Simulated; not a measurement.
# La4Hg4, r2SCAN: a self-consistent calculation at fixed positions

Program: an electronic-structure code (development build), plane waves with its own PAW datasets. The cell is a known structure type with other elements put in, then strained and with its atoms displaced. It was generated, and needn't be a real material.

## Input

Lengths are in Å, energies in eV and positions fractional. Keys for the starting density, mixing and convergence are left out.

```yaml
crystal:
  lattice:
    - [3.879553, 5.729064, -0.006787]
    - [3.768376, -5.65498, 0.051726]
    - [-0.032564, 0.028253, -5.615953]
  atoms:
    - { symbol: La, position: [0.370635, 0.626539, 0.776753] }
    - { symbol: La, position: [0.602663, 0.33674, 0.250131] }
    - { symbol: Hg, position: [0.297046, 0.11792, 0.755855] }
    - { symbol: Hg, position: [0.667607, 0.859092, 0.233483] }
    - { symbol: Hg, position: [0.124144, 0.30788, 0.283595] }
    - { symbol: Hg, position: [0.867332, 0.703083, 0.712229] }
    - { symbol: La, position: [0.817161, 0.157849, 0.755351] }
    - { symbol: La, position: [0.183001, 0.794841, 0.246186] }
kpoints:
  mp_grid: { grid: [3, 3, 3], shift: [0.0, 0.5, 0.5] }
magnetization:
  spin_polarized: false
scf:
  occupations: { method: fermi_dirac }
  lower_state_search: "off"
hamiltonian:
  pseudopotentials: { kind: paw }
  xc: r2scan
basis:
  ecutwfc: 500
```

## Result

- Free energy: -80374.0995 eV per cell, -10046.7624 eV per atom (its zero depends on the PAW datasets)
- Energy extrapolated to zero smearing: -80373.9778 eV per cell
- Valence electrons: 124
- k-points at the start of the run: 14
- Spin: not polarised

Electrons near each atom are the smooth valence density's integral over a sphere (radii in Å: La 1.40, Hg 1.40). The spheres may overlap, only waves up to 11 Å⁻¹ are summed, and the values aren't ionic charges.

| Atom | Electrons |
|---|---|
| La 1 | 8.19 |
| La 2 | 8.15 |
| Hg 3 | 18.63 |
| Hg 4 | 18.65 |
| Hg 5 | 18.64 |
| Hg 6 | 18.62 |
| La 7 | 8.16 |
| La 8 | 8.19 |

Long-wave Fourier components of the smooth valence density, as its integral over the cell times exp(-iG·r), in electrons:

| h k l | d, Å | Re | Im |
|---|---|---|---|
| 1 0 0 | 6.405 | 5.03 | -2.00 |
| 0 1 0 | 6.290 | 9.64 | 2.05 |
| 1 -1 0 | 5.691 | 18.3 | 3.13 |
| 0 0 1 | 5.615 | -3.50 | -0.12 |
| 1 0 -1 | 4.231 | -9.62 | -3.53 |
| 0 1 -1 | 4.222 | 7.86 | -2.17 |
| 1 0 1 | 4.214 | -3.07 | 2.96 |
| 0 1 1 | 4.157 | -1.64 | 4.41 |
| 1 -1 1 | 4.018 | 31.4 | 6.62 |
| 1 -1 -1 | 3.977 | -36.4 | -2.18 |
| 1 1 0 | 3.823 | -32.7 | -1.06 |
| 2 -1 0 | 3.425 | -3.18 | -0.04 |
| 1 -2 0 | 3.373 | -2.19 | -1.91 |
| 2 0 0 | 3.203 | -23.5 | -3.85 |

This state isn't known to be the ground state.
